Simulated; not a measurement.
# Cl8Tm4Zn2, BLYP: a self-consistent calculation at fixed positions

Program: an electronic-structure code (development build), plane waves with its own PAW datasets. The cell is a known structure type with other elements put in, at an estimated volume. It was generated, and needn't be a real material.

## Input

Lengths are in Å, energies in eV and positions fractional. Keys for the starting density, mixing and convergence are left out.

```yaml
crystal:
  lattice:
    - [0.0, 5.402626, 5.402626]
    - [5.402626, 0.0, 5.402626]
    - [5.402626, 5.402626, 0.0]
  atoms:
    - { symbol: Cl, position: [0.25286, 0.25286, 0.25286] }
    - { symbol: Cl, position: [0.25858, 0.74714, 0.74714] }
    - { symbol: Cl, position: [0.25286, 0.25286, 0.74142] }
    - { symbol: Cl, position: [0.74714, 0.25858, 0.74714] }
    - { symbol: Cl, position: [0.74142, 0.25286, 0.25286] }
    - { symbol: Cl, position: [0.74714, 0.74714, 0.74714] }
    - { symbol: Cl, position: [0.25286, 0.74142, 0.25286] }
    - { symbol: Cl, position: [0.74714, 0.74714, 0.25858] }
    - { symbol: Tm, position: [0.5, 0.5, 0.5] }
    - { symbol: Tm, position: [0.0, 0.5, 0.5] }
    - { symbol: Tm, position: [0.5, 0.5, 0.0] }
    - { symbol: Tm, position: [0.5, 0.0, 0.5] }
    - { symbol: Zn, position: [0.125, 0.125, 0.125] }
    - { symbol: Zn, position: [0.875, 0.875, 0.875] }
kpoints:
  mp_grid: { grid: [3, 3, 3], shift: [0.0, 0.0, 0.0] }
magnetization:
  spin_polarized: false
scf:
  occupations: { method: gaussian, width: 0.1099 }
  lower_state_search: "off"
hamiltonian:
  pseudopotentials: { kind: paw }
  xc: blyp
basis:
  ecutwfc: 420
```

## Result

- Free energy: -67089.6043 eV per cell, -4792.1146 eV per atom (its zero depends on the PAW datasets)
- Energy extrapolated to zero smearing: -67089.4373 eV per cell
- Valence electrons: 172
- k-points at the start of the run: 4
- Spin: not polarised

Electrons near each atom are the smooth valence density's integral over a sphere (radii in Å: Cl 1.28, Tm 1.40, Zn 1.40). The spheres may overlap, only waves up to 11 Å⁻¹ are summed, and the values aren't ionic charges.

| Atom | Electrons |
|---|---|
| Cl 1 | 6.36 |
| Cl 2 | 6.36 |
| Cl 3 | 6.36 |
| Cl 4 | 6.36 |
| Cl 5 | 6.36 |
| Cl 6 | 6.36 |
| Cl 7 | 6.36 |
| Cl 8 | 6.36 |
| Tm 9 | 21.11 |
| Tm 10 | 21.11 |
| Tm 11 | 21.11 |
| Tm 12 | 21.11 |
| Zn 13 | 11.34 |
| Zn 14 | 11.34 |

Long-wave Fourier components of the smooth valence density, as its integral over the cell times exp(-iG·r), in electrons:

| h k l | d, Å | Re | Im |
|---|---|---|---|
| 0 0 1 | 6.238 | -27.2 | 0.00 |
| 0 1 0 | 6.238 | -27.2 | 0.00 |
| 1 0 0 | 6.238 | -27.2 | 0.00 |
| 1 1 1 | 6.238 | 27.2 | 0.00 |
| 0 1 -1 | 3.820 | 19.1 | 0.00 |
| 1 0 -1 | 3.820 | 19.1 | 0.00 |
| 1 1 2 | 3.820 | -19.1 | 0.00 |
| 1 -1 0 | 3.820 | 19.1 | 0.00 |
| 1 2 1 | 3.820 | -19.1 | 0.00 |
| 2 1 1 | 3.820 | -19.1 | 0.00 |
| 0 1 2 | 3.258 | -45.4 | 0.00 |
| 0 2 1 | 3.258 | -45.4 | 0.00 |
| 1 0 2 | 3.258 | -45.4 | 0.00 |
| 1 -1 1 | 3.258 | 45.4 | 0.00 |

This state isn't known to be the ground state.
